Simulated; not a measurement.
# Ti2Li2Tb2, PBE: a self-consistent calculation at fixed positions

Program: an electronic-structure code (development build), plane waves with its own PAW datasets. The cell is a known structure type with other elements put in, at an estimated volume. It was generated, and needn't be a real material.

## Input

Lengths are in Å, energies in eV and positions fractional. Keys for the starting density, mixing and convergence are left out.

```yaml
crystal:
  lattice:
    - [4.43941904, 0.0, 0.0]
    - [0.0, 4.43941904, 0.0]
    - [0.0, 0.0, 7.2893099]
  atoms:
    - { symbol: Ti, position: [0.0, 0.0, 0.0], spin: 1.0 }
    - { symbol: Ti, position: [0.5, 0.5, 0.0], spin: -1.0 }
    - { symbol: Li, position: [0.5, 0.0, 0.63839], spin: 0.0 }
    - { symbol: Li, position: [0.0, 0.5, 0.36161], spin: 0.0 }
    - { symbol: Tb, position: [0.5, 0.0, 0.22429], spin: 6.0 }
    - { symbol: Tb, position: [0.0, 0.5, 0.77571], spin: -6.0 }
kpoints:
  mp_grid: { grid: [4, 4, 3], shift: [0.5, 0.5, 0.0] }
magnetization:
  spin_polarized: true
scf:
  occupations: { method: fermi_dirac }
hamiltonian:
  pseudopotentials: { kind: paw }
  xc: pbe
basis:
  ecutwfc: 420
```

## Result

- Free energy: -25291.9685 eV per cell, -4215.3281 eV per atom (its zero depends on the PAW datasets)
- Energy extrapolated to zero smearing: -25291.6887 eV per cell
- Valence electrons: 68
- k-points at the start of the run: 8
- Spin: collinear
- Total spin moment of the cell: about 0.0 μB

Electrons near each atom are the smooth valence density's integral over a sphere (radii in Å: Ti 1.40, Li 1.40, Tb 1.40). The spheres may overlap, only waves up to 11 Å⁻¹ are summed, and the values aren't ionic charges. The spin moments are the program's own, from other spheres that don't overlap.

| Atom | Electrons | Spin moment, μB |
|---|---|---|
| Ti 1 | 10.95 | 0.10 |
| Ti 2 | 10.95 | -0.10 |
| Li 3 | 2.53 | -0.01 |
| Li 4 | 2.53 | 0.01 |
| Tb 5 | 17.00 | 6.00 |
| Tb 6 | 17.00 | -6.00 |

Long-wave Fourier components of the smooth valence density, as its integral over the cell times exp(-iG·r), in electrons:

| h k l | d, Å | Re | Im |
|---|---|---|---|
| 0 0 1 | 7.289 | 23.9 | 0.00 |
| 0 1 1 | 3.792 | 0.00 | -23.3 |
| 0 1 -1 | 3.792 | 0.00 | 23.3 |
| 1 0 1 | 3.792 | 0.00 | 23.3 |
| 1 0 -1 | 3.792 | 0.00 | -23.3 |
| 0 0 2 | 3.645 | -8.91 | 0.00 |
| 1 1 0 | 3.139 | -12.4 | 0.00 |
| 1 -1 0 | 3.139 | -12.4 | 0.00 |
| 1 1 1 | 2.883 | 12.6 | 0.00 |
| 1 1 -1 | 2.883 | 12.6 | 0.00 |
| 1 -1 1 | 2.883 | 12.6 | 0.00 |
| 1 -1 -1 | 2.883 | 12.6 | 0.00 |
| 0 1 2 | 2.817 | 0.00 | -10.4 |
| 0 1 -2 | 2.817 | 0.00 | 10.4 |

A later search on this cell and these settings reached a state 2.7 meV per atom lower, so the state above isn't the ground state. An open f shell has many self-consistent states, and a run often ends in a higher one.
